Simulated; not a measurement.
# S4Tl3Ta, a composed functional: a self-consistent calculation at fixed positions

Program: an electronic-structure code (development build), plane waves with its own PAW datasets. The cell is strained, with displaced atoms. It was generated, and needn't be a real material.

## Input

Lengths are in Å, energies in eV and positions fractional. Keys for the starting density, mixing and convergence are left out.

```yaml
crystal:
  lattice:
    - [-3.787541, 3.887239, 3.807996]
    - [3.793181, -3.765844, 3.692242]
    - [3.707845, 3.686149, -3.686602]
  atoms:
    - { symbol: S, position: [0.371988, 0.364309, 0.370793] }
    - { symbol: S, position: [0.640611, 0.02609, 0.991775] }
    - { symbol: S, position: [0.007287, 0.007955, 0.641082] }
    - { symbol: S, position: [0.007688, 0.632543, 0.9984] }
    - { symbol: Tl, position: [0.001106, 0.514188, 0.503716] }
    - { symbol: Tl, position: [0.4686, 0.001001, 0.500728] }
    - { symbol: Tl, position: [0.494676, 0.507919, 0.011055] }
    - { symbol: Ta, position: [0.996542, 0.994318, 0.010819] }
kpoints:
  mp_grid: { grid: [2, 2, 2], shift: [0, 0, 0] }
magnetization:
  spin_polarized: false
scf:
  occupations: { method: methfessel_paxton, width: 0.2089 }
hamiltonian:
  pseudopotentials: { kind: paw }
  xc:
    exchange: pbe
    correlation: pbe
    exx: { coeff: 0.379, omega: 0.213 }
basis:
  ecutwfc: 420
```

## Result

The hybrid ran on the mesh above. Its free energy and density were then corrected to a 4×4×4 mesh, by adding the change that a PBE run showed between the two meshes.

- Free energy: -47897.6021 eV per cell, -5987.2003 eV per atom (its zero depends on the PAW datasets)
- Valence electrons: 76
- k-points at the start of the run: 8
- Spin: not polarised

Electrons near each atom are the smooth valence density's integral over a sphere (radii in Å: S 1.32, Tl 1.40, Ta 1.40). The spheres may overlap, only waves up to 11 Å⁻¹ are summed, and the values aren't ionic charges.

| Atom | Electrons |
|---|---|
| S 1 | 5.31 |
| S 2 | 5.32 |
| S 3 | 5.29 |
| S 4 | 5.34 |
| Tl 5 | 11.18 |
| Tl 6 | 11.19 |
| Tl 7 | 11.17 |
| Ta 8 | 11.02 |

Long-wave Fourier components of the smooth valence density, as the integral over the cell of the density times exp(-iG·r), in electrons:

| h k l | d, Å | Re | Im |
|---|---|---|---|
| 1 0 0 | 5.415 | 3.05 | -2.42 |
| 1 -1 0 | 5.385 | 2.40 | -2.62 |
| 0 1 0 | 5.308 | 2.83 | 0.66 |
| 1 0 -1 | 5.297 | 2.94 | 1.68 |
| 0 0 1 | 5.272 | 2.81 | -0.57 |
| 0 1 -1 | 5.243 | 2.61 | -0.65 |
| 1 -1 1 | 3.785 | 23.0 | 1.59 |
| 1 -1 -1 | 3.750 | 23.3 | 4.21 |
| 1 1 -1 | 3.749 | 24.3 | 3.12 |
| 2 -1 0 | 3.136 | -2.61 | -5.49 |
| 2 0 -1 | 3.108 | -1.97 | -8.25 |
| 2 -1 -1 | 3.103 | -1.39 | -9.97 |
| 1 0 1 | 3.093 | -1.60 | 8.61 |
| 1 1 0 | 3.090 | -1.10 | 6.70 |

This state isn't known to be the ground state.
